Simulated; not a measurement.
# Cr2F6K2, r2SCAN: a self-consistent calculation at fixed positions

Program: an electronic-structure code (development build), plane waves with its own PAW datasets. The cell is a known structure type with other elements put in, at an estimated volume. It was generated, and needn't be a real material.

## Input

Lengths are in Å, energies in eV and positions fractional. Keys for the starting density, mixing and convergence are left out.

```yaml
crystal:
  lattice:
    - [0.0, 4.21210898, 4.21210898]
    - [4.21210898, 0.0, 4.21210898]
    - [4.21210898, 4.21210898, 0.0]
  atoms:
    - { symbol: Cr, position: [0.0, 0.0, 0.0], spin: 4.0 }
    - { symbol: Cr, position: [0.5, 0.5, 0.5], spin: 4.0 }
    - { symbol: F, position: [0.75, 0.25, 0.25] }
    - { symbol: F, position: [0.25, 0.75, 0.75] }
    - { symbol: F, position: [0.25, 0.75, 0.25] }
    - { symbol: F, position: [0.75, 0.25, 0.75] }
    - { symbol: F, position: [0.25, 0.25, 0.75] }
    - { symbol: F, position: [0.75, 0.75, 0.25] }
    - { symbol: K, position: [0.25, 0.25, 0.25] }
    - { symbol: K, position: [0.75, 0.75, 0.75] }
kpoints:
  mp_grid: { grid: [4, 4, 4], shift: [0.0, 0.0, 0.0] }
magnetization:
  spin_polarized: true
scf:
  occupations: { method: fermi_dirac }
hamiltonian:
  pseudopotentials: { kind: paw }
  xc: r2scan
basis:
  ecutwfc: 500
```

## Result

- Free energy: -14720.0448 eV per cell, -1472.0045 eV per atom (its zero depends on the PAW datasets)
- Energy extrapolated to zero smearing: -14720.0055 eV per cell
- Valence electrons: 88
- k-points at the start of the run: 8
- Spin: collinear
- Total spin moment of the cell: about 8.0 μB

Electrons near each atom are the smooth valence density's integral over a sphere (radii in Å: Cr 1.40, F 0.96, K 1.40). The spheres may overlap, only waves up to 11 Å⁻¹ are summed, and the values aren't ionic charges. The spin moments are the program's own, from other spheres that don't overlap.

| Atom | Electrons | Spin moment, μB |
|---|---|---|
| Cr 1 | 13.19 | 3.29 |
| Cr 2 | 13.19 | 3.29 |
| F 3 | 6.74 | 0.02 |
| F 4 | 6.74 | 0.02 |
| F 5 | 6.74 | 0.02 |
| F 6 | 6.74 | 0.02 |
| F 7 | 6.74 | 0.02 |
| F 8 | 6.74 | 0.02 |
| K 9 | 7.80 | 0.00 |
| K 10 | 7.80 | 0.00 |

Long-wave Fourier components of the smooth valence density, as its integral over the cell times exp(-iG·r), in electrons:

| h k l | d, Å | Re | Im |
|---|---|---|---|
| 0 1 1 | 4.212 | 21.9 | 0.00 |
| 1 0 1 | 4.212 | 21.9 | 0.00 |
| 1 1 0 | 4.212 | 21.9 | 0.00 |
| 0 1 -1 | 2.978 | 17.6 | 0.00 |
| 1 0 -1 | 2.978 | 17.6 | 0.00 |
| 1 1 2 | 2.978 | 17.6 | 0.00 |
| 1 2 1 | 2.978 | 17.6 | 0.00 |
| 1 -1 0 | 2.978 | 17.6 | 0.00 |
| 2 1 1 | 2.978 | 17.6 | 0.00 |
| 0 0 2 | 2.432 | -20.7 | 0.00 |
| 0 2 0 | 2.432 | -20.7 | 0.00 |
| 2 0 0 | 2.432 | -20.7 | 0.00 |
| 2 2 2 | 2.432 | -20.7 | 0.00 |
| 0 2 2 | 2.106 | 46.1 | 0.00 |

This state isn't known to be the ground state.
